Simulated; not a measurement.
# Cs2Y2Zn2Te6, r2SCAN: a self-consistent calculation at fixed positions

Program: an electronic-structure code (development build), plane waves with its own PAW datasets. The cell is strained, with displaced atoms. It was generated, and needn't be a real material.

## Input

Lengths are in Å, energies in eV and positions fractional. Keys for the starting density, mixing and convergence are left out.

```yaml
crystal:
  lattice:
    - [4.318417, 0.082408, -0.007016]
    - [2.002228, -8.315841, -0.206774]
    - [0.01857, -0.282436, -10.796283]
  atoms:
    - { symbol: Cs, position: [0.748662, 0.512577, 0.749627] }
    - { symbol: Cs, position: [0.253035, 0.490655, 0.251387] }
    - { symbol: "Y", position: [0.006442, 0.999643, 0.997213] }
    - { symbol: "Y", position: [0.984293, 0.003467, 0.500022] }
    - { symbol: Zn, position: [0.454419, 0.076699, 0.757646] }
    - { symbol: Zn, position: [0.532586, 0.920022, 0.243534] }
    - { symbol: Te, position: [0.373835, 0.250727, 0.941147] }
    - { symbol: Te, position: [0.617011, 0.754493, 0.444605] }
    - { symbol: Te, position: [0.626382, 0.747617, 0.061025] }
    - { symbol: Te, position: [0.370102, 0.243101, 0.562831] }
    - { symbol: Te, position: [0.041579, 0.883516, 0.750011] }
    - { symbol: Te, position: [0.95017, 0.121227, 0.24885] }
kpoints:
  mp_grid: { grid: [4, 2, 2], shift: [0.0, 0.0, 0.0] }
magnetization:
  spin_polarized: false
scf:
  occupations: { method: fermi_dirac }
  lower_state_search: "off"
hamiltonian:
  pseudopotentials: { kind: paw }
  xc: r2scan
basis:
  ecutwfc: 500
```

## Result

- Free energy: -67726.1639 eV per cell, -5643.8470 eV per atom (its zero depends on the PAW datasets)
- Energy extrapolated to zero smearing: -67726.1638 eV per cell
- Valence electrons: 160
- k-points at the start of the run: 12
- Spin: not polarised

Electrons near each atom are the smooth valence density's integral over a sphere (radii in Å: Cs 1.40, Y 1.40, Zn 1.40, Te 1.40). The spheres may overlap, only waves up to 11 Å⁻¹ are summed, and the values aren't ionic charges.

| Atom | Electrons |
|---|---|
| Cs 1 | 6.70 |
| Cs 2 | 6.70 |
| Y 3 | 8.84 |
| Y 4 | 8.88 |
| Zn 5 | 11.45 |
| Zn 6 | 11.38 |
| Te 7 | 14.29 |
| Te 8 | 14.29 |
| Te 9 | 14.29 |
| Te 10 | 14.31 |
| Te 11 | 14.35 |
| Te 12 | 14.32 |

Long-wave Fourier components of the smooth valence density, as its integral over the cell times exp(-iG·r), in electrons:

| h k l | d, Å | Re | Im |
|---|---|---|---|
| 0 0 1 | 10.786 | 0.96 | 0.64 |
| 0 1 0 | 8.344 | 46.6 | -0.15 |
| 0 1 1 | 6.768 | 10.8 | 0.51 |
| 0 1 -1 | 6.444 | -11.1 | -0.91 |
| 0 0 2 | 5.393 | -4.00 | -0.85 |
| 0 1 2 | 4.638 | -8.75 | 0.54 |
| 0 1 -2 | 4.428 | -10.8 | 0.26 |
| 1 0 0 | 4.218 | -15.9 | -0.45 |
| 0 2 0 | 4.172 | -11.5 | -0.92 |
| 1 1 0 | 4.141 | -18.1 | -1.36 |
| 0 2 1 | 3.959 | -5.13 | 1.04 |
| 1 0 -1 | 3.939 | -14.4 | -0.99 |
| 1 0 1 | 3.917 | 13.6 | 0.02 |
| 1 1 1 | 3.888 | -17.8 | -0.94 |

This state isn't known to be the ground state.
